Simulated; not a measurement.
# NbO3K, HSE06: a self-consistent calculation at fixed positions

Program: an electronic-structure code (development build), plane waves with its own PAW datasets. The cell is strained, with displaced atoms. It was generated, and needn't be a real material.

## Input

Lengths are in Å, energies in eV and positions fractional. Keys for the starting density, mixing and convergence are left out.

```yaml
crystal:
  lattice:
    - [4.044467, -0.015794, -0.001546]
    - [-0.015794, 4.024552, -0.001522]
    - [-0.001572, -0.001547, 4.092337]
  atoms:
    - { symbol: Nb, position: [0.468371, 0.499602, 0.469561], spin: 1.0 }
    - { symbol: O, position: [0.505722, 0.496131, 0.032656], spin: 0.0 }
    - { symbol: K, position: [0.030865, 0.998144, 0.016379], spin: 0.0 }
    - { symbol: O, position: [0.514098, 0.001598, 0.527129], spin: 0.0 }
    - { symbol: O, position: [0.971013, 0.499734, 0.530964], spin: 0.0 }
kpoints:
  mp_grid: { grid: [3, 3, 3], shift: [0, 0, 0] }
magnetization:
  spin_polarized: true
scf:
  occupations: { method: fermi_dirac }
hamiltonian:
  pseudopotentials: { kind: paw }
  xc: hse06
basis:
  ecutwfc: 420
```

## Result

The hybrid ran on the mesh above. Its free energy and density were then corrected to a 5×5×5 mesh, by adding the change that a PBE run showed between the two meshes.

- Free energy: -7799.5433 eV per cell, -1559.9087 eV per atom (its zero depends on the PAW datasets)
- Valence electrons: 40
- k-points at the start of the run: 14
- Spin: collinear, with every site's spin moment under 0.01 μB

Electrons near each atom are the smooth valence density's integral over a sphere (radii in Å: Nb 1.40, O 0.95, K 1.40). The spheres may overlap, only waves up to 11 Å⁻¹ are summed, and the values aren't ionic charges.

| Atom | Electrons |
|---|---|
| Nb 1 | 11.89 |
| O 2 | 5.81 |
| K 3 | 7.91 |
| O 4 | 5.76 |
| O 5 | 5.75 |

Long-wave Fourier components of the smooth valence density, as the integral over the cell of the density times exp(-iG·r), in electrons:

| h k l | d, Å | Re | Im |
|---|---|---|---|
| 0 0 1 | 4.092 | -7.30 | -1.48 |
| 1 0 0 | 4.044 | -7.36 | -1.28 |
| 0 1 0 | 4.024 | -7.32 | -0.14 |
| 1 0 -1 | 2.878 | 7.03 | -2.46 |
| 1 0 1 | 2.876 | 5.98 | 1.01 |
| 0 1 -1 | 2.870 | 6.62 | -1.53 |
| 0 1 1 | 2.868 | 6.59 | 1.56 |
| 1 -1 0 | 2.864 | 6.47 | -0.48 |
| 1 1 0 | 2.842 | 6.44 | -0.05 |
| 1 -1 -1 | 2.346 | 9.74 | 1.86 |
| 1 -1 1 | 2.346 | 10.0 | -4.97 |
| 1 1 -1 | 2.335 | 9.67 | 2.03 |
| 1 1 1 | 2.333 | 10.0 | -4.76 |
| 0 0 2 | 2.046 | 15.3 | -2.74 |

This state isn't known to be the ground state.
